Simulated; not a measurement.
# Cu2CaSSe, HSE06: a self-consistent calculation at fixed positions

Program: an electronic-structure code (development build), plane waves with its own PAW datasets. The cell is a crystal's, with a point defect. It was generated, and needn't be a real material.

## Input

Lengths are in Å, energies in eV and positions fractional. Keys for the starting density, mixing and convergence are left out.

```yaml
crystal:
  lattice:
    - [2.063363, 3.609735, -0.018781]
    - [-2.095141, 3.628082, 0.012919]
    - [-0.052481, -0.005603, 6.836711]
  atoms:
    - { symbol: Cu, position: [0.325321, 0.340925, 0.3578], spin: 1.0 }
    - { symbol: Cu, position: [0.686164, 0.669427, 0.628288], spin: 1.0 }
    - { symbol: Ca, position: [0.00643, 0.992522, 0.013553] }
    - { symbol: S, position: [0.313627, 0.36332, 0.742386] }
    - { symbol: Se, position: [0.686557, 0.679766, 0.258629] }
kpoints:
  mp_grid: { grid: [3, 3, 2], shift: [0, 0, 0] }
magnetization:
  spin_polarized: true
scf:
  occupations: { method: fermi_dirac }
hamiltonian:
  pseudopotentials: { kind: paw }
  xc: hse06
basis:
  ecutwfc: 420
```

## Result

The hybrid ran on the mesh above. Its free energy and density were then corrected to a 5×5×3 mesh, by adding the change that a PBE run showed between the two meshes.

- Free energy: -21443.9838 eV per cell, -4288.7968 eV per atom (its zero depends on the PAW datasets)
- Valence electrons: 70
- k-points at the start of the run: 10
- Spin: collinear, with every site's spin moment under 0.01 μB

Electrons near each atom are the smooth valence density's integral over a sphere (radii in Å: Cu 1.40, Ca 1.40, S 1.32, Se 1.40). The spheres may overlap, only waves up to 11 Å⁻¹ are summed, and the values aren't ionic charges.

| Atom | Electrons |
|---|---|
| Cu 1 | 18.47 |
| Cu 2 | 18.39 |
| Ca 3 | 8.36 |
| S 4 | 5.36 |
| Se 5 | 15.29 |

Long-wave Fourier components of the smooth valence density, as its integral over the cell times exp(-iG·r), in electrons:

| h k l | d, Å | Re | Im |
|---|---|---|---|
| 0 0 1 | 6.836 | -16.2 | -11.3 |
| 0 1 0 | 3.619 | -17.2 | 9.21 |
| 1 1 0 | 3.619 | -20.8 | -4.67 |
| 1 0 0 | 3.592 | -12.9 | 8.20 |
| 0 0 2 | 3.418 | -12.9 | -0.46 |
| 0 1 1 | 3.215 | 9.50 | 2.14 |
| 1 1 -1 | 3.201 | 9.80 | -4.53 |
| 1 0 -1 | 3.198 | 21.7 | -5.76 |
| 1 1 1 | 3.196 | 25.0 | 5.44 |
| 0 1 -1 | 3.182 | 23.1 | -4.84 |
| 1 0 1 | 3.161 | 7.02 | 1.98 |
| 0 1 2 | 2.501 | 33.3 | -6.81 |
| 1 0 -2 | 2.494 | -12.3 | -3.36 |
| 1 1 -2 | 2.487 | 34.3 | 3.18 |

This state isn't known to be the ground state.
